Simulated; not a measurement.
# Ba2Rh4, r2SCAN: a self-consistent calculation at fixed positions

Program: an electronic-structure code (development build), plane waves with its own PAW datasets. The cell is a known structure type with other elements put in, then strained and with its atoms displaced. It was generated, and needn't be a real material.

## Input

Lengths are in Å, energies in eV and positions fractional. Keys for the starting density, mixing and convergence are left out.

```yaml
crystal:
  lattice:
    - [-2.305265, 3.623148, 3.989559]
    - [4.670674, 0.037776, -2.8e-05]
    - [2.365458, 3.774823, -4.093153]
  atoms:
    - { symbol: Ba, position: [0.775636, 0.520717, 0.710496] }
    - { symbol: Ba, position: [0.112358, 0.391748, 0.278268] }
    - { symbol: Rh, position: [0.167478, 0.086729, 0.916828] }
    - { symbol: Rh, position: [0.56737, 0.173738, 0.248945] }
    - { symbol: Rh, position: [0.769963, 0.776765, 0.089069] }
    - { symbol: Rh, position: [0.385505, 0.811645, 0.730075] }
kpoints:
  mp_grid: { grid: [4, 5, 3], shift: [0.5, 0.5, 0.0] }
magnetization:
  spin_polarized: false
scf:
  occupations: { method: fermi_dirac, width: 0.072 }
  lower_state_search: "off"
hamiltonian:
  pseudopotentials: { kind: paw }
  xc: r2scan
basis:
  ecutwfc: 500
```

## Result

- Free energy: -37588.6024 eV per cell, -6264.7671 eV per atom (its zero depends on the PAW datasets)
- Energy extrapolated to zero smearing: -37588.5184 eV per cell
- Valence electrons: 88
- k-points at the start of the run: 30
- Spin: not polarised

Electrons near each atom are the smooth valence density's integral over a sphere (radii in Å: Ba 1.40, Rh 1.40). The spheres may overlap, only waves up to 11 Å⁻¹ are summed, and the values aren't ionic charges.

| Atom | Electrons |
|---|---|
| Ba 1 | 7.46 |
| Ba 2 | 7.49 |
| Rh 3 | 16.24 |
| Rh 4 | 16.17 |
| Rh 5 | 16.36 |
| Rh 6 | 16.06 |

Long-wave Fourier components of the smooth valence density, as its integral over the cell times exp(-iG·r), in electrons:

| h k l | d, Å | Re | Im |
|---|---|---|---|
| 0 0 1 | 5.533 | 20.6 | -0.68 |
| 1 0 0 | 5.380 | -8.99 | 0.48 |
| 0 1 0 | 4.044 | 15.0 | 3.99 |
| 1 -1 -1 | 4.043 | 22.8 | -3.67 |
| 1 0 -1 | 4.040 | -10.8 | 0.21 |
| 0 1 1 | 3.978 | -4.36 | 6.12 |
| 1 -1 0 | 3.920 | 1.38 | -8.02 |
| 1 0 1 | 3.697 | 24.7 | 3.03 |
| 1 -1 -2 | 2.856 | 23.4 | -1.38 |
| 0 1 -1 | 2.835 | 22.5 | 1.04 |
| 1 1 0 | 2.814 | -11.1 | -9.40 |
| 2 -1 -1 | 2.792 | -14.6 | -1.81 |
| 0 1 2 | 2.768 | 17.6 | 8.45 |
| 0 0 2 | 2.767 | -15.6 | -3.33 |

This state isn't known to be the ground state.
